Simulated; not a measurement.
# LaAuGa3, a composed functional: a self-consistent calculation at fixed positions

Program: an electronic-structure code (development build), plane waves with its own PAW datasets. The cell is a known structure type with other elements put in, then strained and with its atoms displaced. It was generated, and needn't be a real material.

## Input

Lengths are in Å, energies in eV and positions fractional. Keys for the starting density, mixing and convergence are left out.

```yaml
crystal:
  lattice:
    - [-0.035044, 4.307955, -0.012963]
    - [4.252788, -0.035044, -0.059447]
    - [2.181369, 2.152265, -5.379495]
  atoms:
    - { symbol: La, position: [0.106469, 0.089705, 0.735261] }
    - { symbol: Au, position: [0.48243, 0.433736, 0.995024] }
    - { symbol: Ga, position: [0.87685, 0.374382, 0.261402] }
    - { symbol: Ga, position: [0.371463, 0.880665, 0.185952] }
    - { symbol: Ga, position: [0.759802, 0.757557, 0.480182] }
kpoints:
  mp_grid: { grid: [5, 5, 4], shift: [0.0, 0.0, 0.0] }
magnetization:
  spin_polarized: false
scf:
  occupations: { method: fermi_dirac, width: 0.0109 }
  lower_state_search: "off"
hamiltonian:
  pseudopotentials: { kind: paw }
  xc:
    exchange: { pbe: { weight: 1.0, kappa: 0.739, mu: 0.1597 } }
    correlation: pbesol
basis:
  ecutwfc: 420
```

## Result

- Free energy: -30548.5116 eV per cell, -6109.7023 eV per atom (its zero depends on the PAW datasets)
- Energy extrapolated to zero smearing: -30548.5114 eV per cell
- Valence electrons: 69
- k-points at the start of the run: 51
- Spin: not polarised

Electrons near each atom are the smooth valence density's integral over a sphere (radii in Å: La 1.40, Au 1.40, Ga 1.40). The spheres may overlap, only waves up to 11 Å⁻¹ are summed, and the values aren't ionic charges.

| Atom | Electrons |
|---|---|
| La 1 | 8.21 |
| Au 2 | 18.24 |
| Ga 3 | 12.33 |
| Ga 4 | 12.61 |
| Ga 5 | 12.29 |

Long-wave Fourier components of the smooth valence density, as its integral over the cell times exp(-iG·r), in electrons:

| h k l | d, Å | Re | Im |
|---|---|---|---|
| 0 0 1 | 5.342 | 7.78 | -15.0 |
| 1 0 1 | 4.004 | -13.3 | -11.7 |
| 0 1 1 | 3.988 | -6.76 | -7.70 |
| 1 0 0 | 3.986 | -8.68 | 4.92 |
| 0 1 0 | 3.913 | -7.28 | 1.19 |
| 1 -1 0 | 3.051 | 6.14 | -4.53 |
| 1 1 1 | 3.001 | 5.04 | 5.25 |
| 0 1 2 | 2.768 | -7.72 | 1.33 |
| 1 0 2 | 2.753 | -22.6 | 11.8 |
| 1 0 -1 | 2.736 | -17.6 | -14.0 |
| 0 1 -1 | 2.693 | -9.59 | -12.5 |
| 0 0 2 | 2.671 | 1.29 | -2.71 |
| 1 -1 -1 | 2.667 | -1.59 | -21.8 |
| 1 1 2 | 2.643 | -6.07 | 21.5 |

This state isn't known to be the ground state.
